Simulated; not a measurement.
# Ag3Ca3As3, r2SCAN: a self-consistent calculation at fixed positions

Program: an electronic-structure code (development build), plane waves with its own PAW datasets. The cell matches entry 7209305 of the Crystallography Open Database, at 1.031 times its volume per atom.

## Input

Lengths are in Å, energies in eV and positions fractional. Keys for the starting density, mixing and convergence are left out.

```yaml
crystal:
  lattice:
    - [7.277537, 0.0, 0.0]
    - [-3.638768, 6.302535, 0.0]
    - [0.0, 0.0, 4.313587]
  atoms:
    - { symbol: Ag, position: [0.2492, 0.0, 0.0] }
    - { symbol: Ag, position: [0.7508, 0.7508, 0.0] }
    - { symbol: Ag, position: [0.0, 0.2492, 0.0] }
    - { symbol: Ca, position: [0.5854, 0.0, 0.5] }
    - { symbol: Ca, position: [0.4146, 0.4146, 0.5] }
    - { symbol: Ca, position: [0.0, 0.5854, 0.5] }
    - { symbol: As, position: [0.3333, 0.6667, 0.0] }
    - { symbol: As, position: [0.6667, 0.3333, 0.0] }
    - { symbol: As, position: [0.0, 0.0, 0.5] }
kpoints:
  mp_grid: { grid: [3, 3, 4], shift: [0.0, 0.0, 0.5] }
magnetization:
  spin_polarized: false
scf:
  occupations: { method: fermi_dirac, width: 0.0544 }
  lower_state_search: "off"
hamiltonian:
  pseudopotentials: { kind: paw }
  xc: r2scan
basis:
  ecutwfc: 500
```

## Result

- Free energy: -42878.7293 eV per cell, -4764.3033 eV per atom (its zero depends on the PAW datasets)
- Energy extrapolated to zero smearing: -42878.7293 eV per cell
- Valence electrons: 132
- k-points at the start of the run: 8
- Spin: not polarised

Electrons near each atom are the smooth valence density's integral over a sphere (radii in Å: Ag 1.40, Ca 1.40, As 1.40). The spheres may overlap, only waves up to 11 Å⁻¹ are summed, and the values aren't ionic charges.

| Atom | Electrons |
|---|---|
| Ag 1 | 18.05 |
| Ag 2 | 18.05 |
| Ag 3 | 18.05 |
| Ca 4 | 8.42 |
| Ca 5 | 8.42 |
| Ca 6 | 8.42 |
| As 7 | 14.16 |
| As 8 | 14.16 |
| As 9 | 14.11 |

Long-wave Fourier components of the smooth valence density, as its integral over the cell times exp(-iG·r), in electrons:

| h k l | d, Å | Re | Im |
|---|---|---|---|
| 0 1 0 | 6.303 | 11.3 | 0.00 |
| 1 0 0 | 6.303 | 11.3 | 0.00 |
| 1 -1 0 | 6.303 | 11.3 | 0.00 |
| 0 0 1 | 4.314 | 37.1 | 0.00 |
| 1 1 0 | 3.639 | 12.0 | -16.1 |
| 1 -2 0 | 3.639 | 12.0 | -16.1 |
| 2 -1 0 | 3.639 | 12.0 | 16.1 |
| 0 1 1 | 3.560 | -3.64 | 0.00 |
| 0 1 -1 | 3.560 | -3.64 | 0.00 |
| 1 0 1 | 3.560 | -3.64 | 0.00 |
| 1 0 -1 | 3.560 | -3.64 | 0.00 |
| 1 -1 1 | 3.560 | -3.65 | 0.00 |
| 1 -1 -1 | 3.560 | -3.65 | 0.00 |
| 0 2 0 | 3.151 | -1.86 | 0.00 |

This state isn't known to be the ground state.
